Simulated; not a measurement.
# TbO3, PBE: a self-consistent calculation at fixed positions

Program: an electronic-structure code (development build), plane waves with its own PAW datasets. The cell is a known structure type with other elements put in, at an estimated volume. It was generated, and needn't be a real material.

## Input

Lengths are in Å, energies in eV and positions fractional. Keys for the starting density, mixing and convergence are left out.

```yaml
crystal:
  lattice:
    - [3.678322, 0.0, 0.0]
    - [0.0, 3.678322, 0.0]
    - [0.0, 0.0, 3.678322]
  atoms:
    - { symbol: Tb, position: [0.0, 0.0, 0.0] }
    - { symbol: O, position: [0.0, 0.5, 0.5] }
    - { symbol: O, position: [0.5, 0.0, 0.5] }
    - { symbol: O, position: [0.5, 0.5, 0.0] }
kpoints:
  mp_grid: { grid: [5, 5, 5], shift: [0.5, 0.5, 0.5] }
magnetization:
  spin_polarized: false
scf:
  occupations: { method: fermi_dirac, width: 0.0231 }
  lower_state_search: "off"
hamiltonian:
  pseudopotentials: { kind: paw }
  xc: pbe
basis:
  ecutwfc: 420
```

## Result

- Free energy: -11637.6091 eV per cell, -2909.4023 eV per atom (its zero depends on the PAW datasets)
- Energy extrapolated to zero smearing: -11637.5865 eV per cell
- Valence electrons: 37
- k-points at the start of the run: 10
- Spin: not polarised

Electrons near each atom are the smooth valence density's integral over a sphere (radii in Å: Tb 1.40, O 0.95). The spheres may overlap, only waves up to 11 Å⁻¹ are summed, and the values aren't ionic charges.

| Atom | Electrons |
|---|---|
| Tb 1 | 16.62 |
| O 2 | 5.34 |
| O 3 | 5.34 |
| O 4 | 5.34 |

Long-wave Fourier components of the smooth valence density, as its integral over the cell times exp(-iG·r), in electrons:

| h k l | d, Å | Re | Im |
|---|---|---|---|
| 0 0 1 | 3.678 | 8.31 | 0.00 |
| 0 1 0 | 3.678 | 8.31 | 0.00 |
| 1 0 0 | 3.678 | 8.31 | 0.00 |
| 0 1 1 | 2.601 | 6.31 | 0.00 |
| 0 1 -1 | 2.601 | 6.31 | 0.00 |
| 1 0 1 | 2.601 | 6.31 | 0.00 |
| 1 0 -1 | 2.601 | 6.31 | 0.00 |
| 1 1 0 | 2.601 | 6.31 | 0.00 |
| 1 -1 0 | 2.601 | 6.31 | 0.00 |
| 1 1 1 | 2.124 | 17.7 | 0.00 |
| 1 1 -1 | 2.124 | 17.7 | 0.00 |
| 1 -1 1 | 2.124 | 17.7 | 0.00 |
| 1 -1 -1 | 2.124 | 17.7 | 0.00 |
| 0 0 2 | 1.839 | 14.5 | 0.00 |

This state isn't known to be the ground state.
